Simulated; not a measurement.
# PdCs2I6, PBE: a self-consistent calculation at fixed positions

Program: an electronic-structure code (development build), plane waves with its own PAW datasets. The cell is disordered. It was generated, and needn't be a real material.

## Input

Lengths are in Å, energies in eV and positions fractional. Keys for the starting density, mixing and convergence are left out.

```yaml
crystal:
  lattice:
    - [7.077366, -1.087853, -0.515149]
    - [-0.150974, 8.074552, -1.262491]
    - [-1.430632, 0.113499, 6.671446]
  atoms:
    - { symbol: Pd, position: [0.204214, 0.210733, 0.143731] }
    - { symbol: Cs, position: [0.394293, 0.559995, 0.618465] }
    - { symbol: Cs, position: [0.01855, 0.639646, 0.017271] }
    - { symbol: I, position: [0.51117, 0.915208, 0.330467] }
    - { symbol: I, position: [0.899241, 0.78894, 0.506109] }
    - { symbol: I, position: [0.568, 0.477553, 0.159442] }
    - { symbol: I, position: [0.793333, 0.185256, 0.211982] }
    - { symbol: I, position: [0.309554, 0.993199, 0.796706] }
    - { symbol: I, position: [0.821864, 0.189603, 0.677788] }
kpoints:
  mp_grid: { grid: [3, 3, 3], shift: [0.0, 0.0, 0.0] }
magnetization:
  spin_polarized: false
scf:
  occupations: { method: fermi_dirac }
  lower_state_search: "off"
hamiltonian:
  pseudopotentials: { kind: paw }
  xc: pbe
basis:
  ecutwfc: 420
```

## Result

- Free energy: -63393.6677 eV per cell, -7043.7409 eV per atom (its zero depends on the PAW datasets)
- Energy extrapolated to zero smearing: -63393.5488 eV per cell
- Valence electrons: 138
- k-points at the start of the run: 14
- Spin: not polarised

Electrons near each atom are the smooth valence density's integral over a sphere (radii in Å: Pd 1.40, Cs 1.40, I 1.40). The spheres may overlap, only waves up to 11 Å⁻¹ are summed, and the values aren't ionic charges.

| Atom | Electrons |
|---|---|
| Pd 1 | 16.90 |
| Cs 2 | 6.68 |
| Cs 3 | 6.69 |
| I 4 | 15.06 |
| I 5 | 15.04 |
| I 6 | 15.06 |
| I 7 | 14.99 |
| I 8 | 15.00 |
| I 9 | 15.02 |

Long-wave Fourier components of the smooth valence density, as its integral over the cell times exp(-iG·r), in electrons:

| h k l | d, Å | Re | Im |
|---|---|---|---|
| 0 1 0 | 7.935 | 21.9 | -15.2 |
| 1 0 0 | 6.750 | -5.43 | 9.47 |
| 0 0 1 | 6.441 | -0.98 | -20.8 |
| 1 -1 0 | 5.750 | -1.06 | -0.55 |
| 1 0 -1 | 5.593 | -13.3 | -32.6 |
| 0 1 -1 | 5.522 | -1.10 | -29.8 |
| 1 1 0 | 4.692 | 7.58 | -10.9 |
| 0 1 1 | 4.603 | -19.9 | -13.3 |
| 1 -1 -1 | 4.590 | -4.41 | 0.62 |
| 1 1 -1 | 4.553 | -0.05 | -23.7 |
| 1 0 1 | 4.077 | 5.60 | -5.24 |
| 1 -1 1 | 4.041 | 13.0 | -21.9 |
| 0 2 0 | 3.967 | -7.92 | -10.5 |
| 1 -2 0 | 3.771 | -44.6 | 0.83 |

This state isn't known to be the ground state.
